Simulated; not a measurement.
# Eu3TaO6, PBE: a self-consistent calculation at fixed positions

Program: an electronic-structure code (development build), plane waves with its own PAW datasets. The cell matches entry 1534530 of the Crystallography Open Database, at 1.037 times its volume per atom.

## Input

Lengths are in Å, energies in eV and positions fractional. Keys for the starting density, mixing and convergence are left out.

```yaml
crystal:
  lattice:
    - [0.0, 4.205553, 4.205553]
    - [4.205553, 0.0, 4.205553]
    - [4.205553, 4.205553, 0.0]
  atoms:
    - { symbol: Eu, position: [0.5, 0.5, 0.5] }
    - { symbol: Ta, position: [0.0, 0.0, 0.0] }
    - { symbol: O, position: [0.75, 0.25, 0.25] }
    - { symbol: O, position: [0.25, 0.75, 0.25] }
    - { symbol: O, position: [0.25, 0.75, 0.75] }
    - { symbol: O, position: [0.75, 0.25, 0.75] }
    - { symbol: O, position: [0.25, 0.25, 0.75] }
    - { symbol: O, position: [0.75, 0.75, 0.25] }
    - { symbol: Eu, position: [0.25, 0.25, 0.25] }
    - { symbol: Eu, position: [0.75, 0.75, 0.75] }
kpoints:
  mp_grid: { grid: [4, 4, 4], shift: [0.0, 0.0, 0.0] }
magnetization:
  spin_polarized: false
scf:
  occupations: { method: fermi_dirac }
  lower_state_search: "off"
hamiltonian:
  pseudopotentials: { kind: paw }
  xc: pbe
basis:
  ecutwfc: 420
```

## Result

- Free energy: -39628.7453 eV per cell, -3962.8745 eV per atom (its zero depends on the PAW datasets)
- Energy extrapolated to zero smearing: -39627.6163 eV per cell
- Valence electrons: 100
- k-points at the start of the run: 8
- Spin: not polarised

Electrons near each atom are the smooth valence density's integral over a sphere (radii in Å: Eu 1.40, Ta 1.40, O 0.95). The spheres may overlap, only waves up to 11 Å⁻¹ are summed, and the values aren't ionic charges.

| Atom | Electrons |
|---|---|
| Eu 1 | 15.57 |
| Ta 2 | 11.34 |
| O 3 | 5.69 |
| O 4 | 5.69 |
| O 5 | 5.69 |
| O 6 | 5.69 |
| O 7 | 5.69 |
| O 8 | 5.69 |
| Eu 9 | 14.64 |
| Eu 10 | 14.64 |

Long-wave Fourier components of the smooth valence density, as its integral over the cell times exp(-iG·r), in electrons:

| h k l | d, Å | Re | Im |
|---|---|---|---|
| 0 0 1 | 4.856 | -3.72 | 0.00 |
| 0 1 0 | 4.856 | -3.72 | 0.00 |
| 1 0 0 | 4.856 | -3.72 | 0.00 |
| 1 1 1 | 4.856 | -3.72 | 0.00 |
| 0 1 1 | 4.206 | 7.17 | 0.00 |
| 1 0 1 | 4.206 | 7.17 | 0.00 |
| 1 1 0 | 4.206 | 7.17 | 0.00 |
| 0 1 -1 | 2.974 | 26.2 | 0.00 |
| 1 0 -1 | 2.974 | 26.2 | 0.00 |
| 1 1 2 | 2.974 | 26.2 | 0.00 |
| 1 2 1 | 2.974 | 26.2 | 0.00 |
| 1 -1 0 | 2.974 | 26.2 | 0.00 |
| 2 1 1 | 2.974 | 26.2 | 0.00 |
| 0 1 2 | 2.536 | -2.93 | 0.00 |

This state isn't known to be the ground state.
